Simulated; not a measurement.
# YIr2Si2, PBE +U with spin-orbit coupling: a self-consistent calculation at fixed positions

Program: an electronic-structure code (development build), plane waves with its own PAW datasets. The cell matches entry 1538248 of the Crystallography Open Database, at 1.016 times its volume per atom.

## Input

Lengths are in Å, energies in eV and positions fractional. Keys for the starting density, mixing and convergence are left out.

```yaml
crystal:
  lattice:
    - [0.0, 4.071972, 0.0]
    - [4.071972, 0.0, 0.0]
    - [2.035986, 2.035986, -4.979369]
  atoms:
    - { symbol: "Y", position: [0.0, 0.0, 0.0] }
    - { symbol: Ir, position: [0.75, 0.25, 0.5] }
    - { symbol: Ir, position: [0.25, 0.75, 0.5] }
    - { symbol: Si, position: [0.375, 0.375, 0.25] }
    - { symbol: Si, position: [0.625, 0.625, 0.75] }
kpoints:
  mp_grid: { grid: [5, 5, 4], shift: [0.5, 0.5, 0.0] }
magnetization:
  noncollinear: true
  spin_orbit: true
scf:
  occupations: { method: fermi_dirac, width: 0.0288 }
hamiltonian:
  pseudopotentials: { kind: paw_fr }
  xc: pbe
  hubbard:
    projectors: all-electron-ortho-atomic
    sites: [{ species: Ir, l: d, u: 4.48, j: 0.87 }]
basis:
  ecutwfc: 420
```

## Result

- Free energy: -29055.3705 eV per cell, -5811.0741 eV per atom (its zero depends on the PAW datasets)
- Energy extrapolated to zero smearing: -29055.3670 eV per cell
- Valence electrons: 53
- k-points at the start of the run: 33
- Spin: spinor wavefunctions, with every site's spin moment under 0.01 μB

Electrons near each atom are the smooth valence density's integral over a sphere (radii in Å: Y 1.40, Ir 1.40, Si 1.40). The spheres may overlap, only waves up to 11 Å⁻¹ are summed, and the values aren't ionic charges.

| Atom | Electrons |
|---|---|
| Y 1 | 8.84 |
| Ir 2 | 16.37 |
| Ir 3 | 16.37 |
| Si 4 | 4.04 |
| Si 5 | 4.04 |

Eigenvalues of the Hubbard occupation matrices (spin and orbital together):

- Ir 2 5d: 0.69 0.69 0.80 0.80 0.84 0.84 0.88 0.88 0.89 0.89
- Ir 3 5d: 0.69 0.69 0.80 0.80 0.84 0.84 0.88 0.88 0.89 0.89

Long-wave Fourier components of the smooth valence density, as its integral over the cell times exp(-iG·r), in electrons:

| h k l | d, Å | Re | Im |
|---|---|---|---|
| 0 0 1 | 4.979 | -19.7 | 0.00 |
| 0 1 0 | 3.769 | 4.06 | 0.00 |
| 0 1 1 | 3.769 | 4.05 | 0.00 |
| 1 0 0 | 3.769 | 4.06 | 0.00 |
| 1 0 1 | 3.769 | 4.05 | 0.00 |
| 1 1 1 | 2.879 | -12.4 | 0.00 |
| 1 -1 0 | 2.879 | -12.4 | 0.00 |
| 0 1 2 | 2.573 | 5.14 | 0.00 |
| 0 1 -1 | 2.573 | 5.15 | 0.00 |
| 1 0 2 | 2.573 | 5.14 | 0.00 |
| 1 0 -1 | 2.573 | 5.15 | 0.00 |
| 1 1 0 | 2.493 | 20.2 | 0.00 |
| 1 1 2 | 2.493 | 20.2 | 0.00 |
| 1 -1 1 | 2.493 | 20.2 | 0.00 |

This state isn't known to be the ground state.
